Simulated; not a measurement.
# VNaO3, PBE: a self-consistent calculation at fixed positions

Program: an electronic-structure code (development build), plane waves with its own PAW datasets. The cell is a known structure type with other elements put in, then strained and with its atoms displaced. It was generated, and needn't be a real material.

## Input

Lengths are in Å, energies in eV and positions fractional. Keys for the starting density, mixing and convergence are left out.

```yaml
crystal:
  lattice:
    - [3.880915, 0.039154, 0.01371]
    - [0.039154, 3.851738, -0.018081]
    - [0.01371, -0.018081, 3.88598]
  atoms:
    - { symbol: V, position: [0.506282, 0.492686, 0.50035] }
    - { symbol: Na, position: [0.966033, 0.993876, 0.980142] }
    - { symbol: O, position: [0.502903, 0.481627, 0.008917] }
    - { symbol: O, position: [0.970128, 0.514216, 0.502174] }
    - { symbol: O, position: [0.486046, 0.015913, 0.524565] }
kpoints:
  mp_grid: { grid: [5, 5, 5], shift: [0.0, 0.0, 0.0] }
magnetization:
  spin_polarized: false
scf:
  occupations: { method: fermi_dirac }
  lower_state_search: "off"
hamiltonian:
  pseudopotentials: { kind: paw }
  xc: pbe
basis:
  ecutwfc: 420
```

## Result

- Free energy: -6104.2012 eV per cell, -1220.8402 eV per atom (its zero depends on the PAW datasets)
- Energy extrapolated to zero smearing: -6104.1931 eV per cell
- Valence electrons: 40
- k-points at the start of the run: 63
- Spin: not polarised

Electrons near each atom are the smooth valence density's integral over a sphere (radii in Å: V 1.40, Na 1.40, O 0.95). The spheres may overlap, only waves up to 11 Å⁻¹ are summed, and the values aren't ionic charges.

| Atom | Electrons |
|---|---|
| V 1 | 13.33 |
| Na 2 | 8.23 |
| O 3 | 5.63 |
| O 4 | 5.64 |
| O 5 | 5.64 |

Long-wave Fourier components of the smooth valence density, as the integral over the cell of the density times exp(-iG·r), in electrons:

| h k l | d, Å | Re | Im |
|---|---|---|---|
| 0 0 1 | 3.886 | -7.24 | 1.49 |
| 1 0 0 | 3.880 | -7.50 | 2.56 |
| 0 1 0 | 3.851 | -7.18 | -0.82 |
| 1 1 0 | 2.761 | 9.60 | 1.68 |
| 1 0 1 | 2.756 | 9.48 | 1.10 |
| 0 1 -1 | 2.748 | 9.78 | -1.44 |
| 1 0 -1 | 2.736 | 9.69 | 0.23 |
| 0 1 1 | 2.722 | 9.75 | 1.79 |
| 1 -1 0 | 2.706 | 9.77 | -2.06 |
| 1 1 -1 | 2.253 | 9.69 | 2.11 |
| 1 1 1 | 2.249 | 9.36 | 1.96 |
| 1 -1 1 | 2.233 | 9.34 | 2.67 |
| 1 -1 -1 | 2.209 | 9.31 | 2.73 |
| 0 0 2 | 1.943 | 19.0 | -0.03 |

This state isn't known to be the ground state.
